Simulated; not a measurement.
# Ho2C3Er2, r2SCAN +U: a self-consistent calculation at fixed positions

Program: an electronic-structure code (development build), plane waves with its own PAW datasets. The cell is a known structure type with other elements put in, at an estimated volume. It was generated, and needn't be a real material.

## Input

Lengths are in Å, energies in eV and positions fractional. Keys for the starting density, mixing and convergence are left out.

```yaml
crystal:
  lattice:
    - [0.0, 3.54459689, 0.0]
    - [6.19136839, -1.77229895, 0.0]
    - [2.19168771, 0.0, -5.62717585]
  atoms:
    - { symbol: Ho, position: [0.1516, 0.3032, 0.6722], spin: 4.0 }
    - { symbol: Ho, position: [0.8484, 0.6968, 0.3278], spin: 4.0 }
    - { symbol: C, position: [0.0, 0.0, 0.0] }
    - { symbol: Er, position: [0.3896, 0.7792, 0.8278], spin: 3.0 }
    - { symbol: Er, position: [0.6104, 0.2208, 0.1722], spin: 3.0 }
    - { symbol: C, position: [0.7511, 0.5022, 0.7382] }
    - { symbol: C, position: [0.2489, 0.4978, 0.2618] }
kpoints:
  mp_grid: { grid: [5, 3, 3], shift: [0.0, 0.5, 0.5] }
magnetization:
  spin_polarized: true
scf:
  occupations: { method: fermi_dirac }
hamiltonian:
  pseudopotentials: { kind: paw }
  xc: r2scan
  hubbard:
    projectors: all-electron-ortho-atomic
    sites:
      - { species: Er, l: f, u: 4.51, j: 0.74 }
      - { species: Ho, l: f, u: 7.04, j: 0.42 }
basis:
  ecutwfc: 500
```

## Result

- Free energy: -47621.4489 eV per cell, -6803.0641 eV per atom (its zero depends on the PAW datasets)
- Energy extrapolated to zero smearing: -47621.4153 eV per cell
- Valence electrons: 98
- k-points at the start of the run: 23
- Spin: collinear
- Total spin moment of the cell: about 15.9 μB

Electrons near each atom are the smooth valence density's integral over a sphere (radii in Å: Ho 1.40, C 1.06, Er 1.40). The spheres may overlap, only waves up to 11 Å⁻¹ are summed, and the values aren't ionic charges. The spin moments are the program's own, from other spheres that don't overlap.

| Atom | Electrons | Spin moment, μB |
|---|---|---|
| Ho 1 | 19.30 | 4.04 |
| Ho 2 | 19.30 | 4.04 |
| C 3 | 3.75 | 0.36 |
| Er 4 | 19.79 | 3.08 |
| Er 5 | 19.79 | 3.08 |
| C 6 | 3.80 | 0.02 |
| C 7 | 3.80 | 0.02 |

Long-wave Fourier components of the smooth valence density, as its integral over the cell times exp(-iG·r), in electrons:

| h k l | d, Å | Re | Im |
|---|---|---|---|
| 0 1 0 | 5.769 | -8.74 | 0.00 |
| 0 0 1 | 5.627 | 4.01 | 0.00 |
| 0 1 1 | 5.046 | 9.70 | 0.00 |
| 0 1 -1 | 3.451 | 13.3 | 0.00 |
| 1 0 0 | 3.388 | -4.01 | 0.00 |
| 1 -1 0 | 3.388 | -4.01 | 0.00 |
| 0 2 1 | 3.057 | -24.6 | 0.00 |
| 1 0 1 | 3.050 | 15.4 | 0.00 |
| 1 -1 -1 | 3.050 | 15.4 | 0.00 |
| 0 1 2 | 2.993 | -34.8 | 0.00 |
| 0 2 0 | 2.885 | -39.4 | 0.00 |
| 0 0 2 | 2.814 | -32.0 | 0.00 |
| 1 0 -1 | 2.775 | -43.8 | 0.00 |
| 1 -1 1 | 2.775 | -43.7 | 0.00 |

This state isn't known to be the ground state. An open f shell has many self-consistent states, and a run often ends in a higher one.
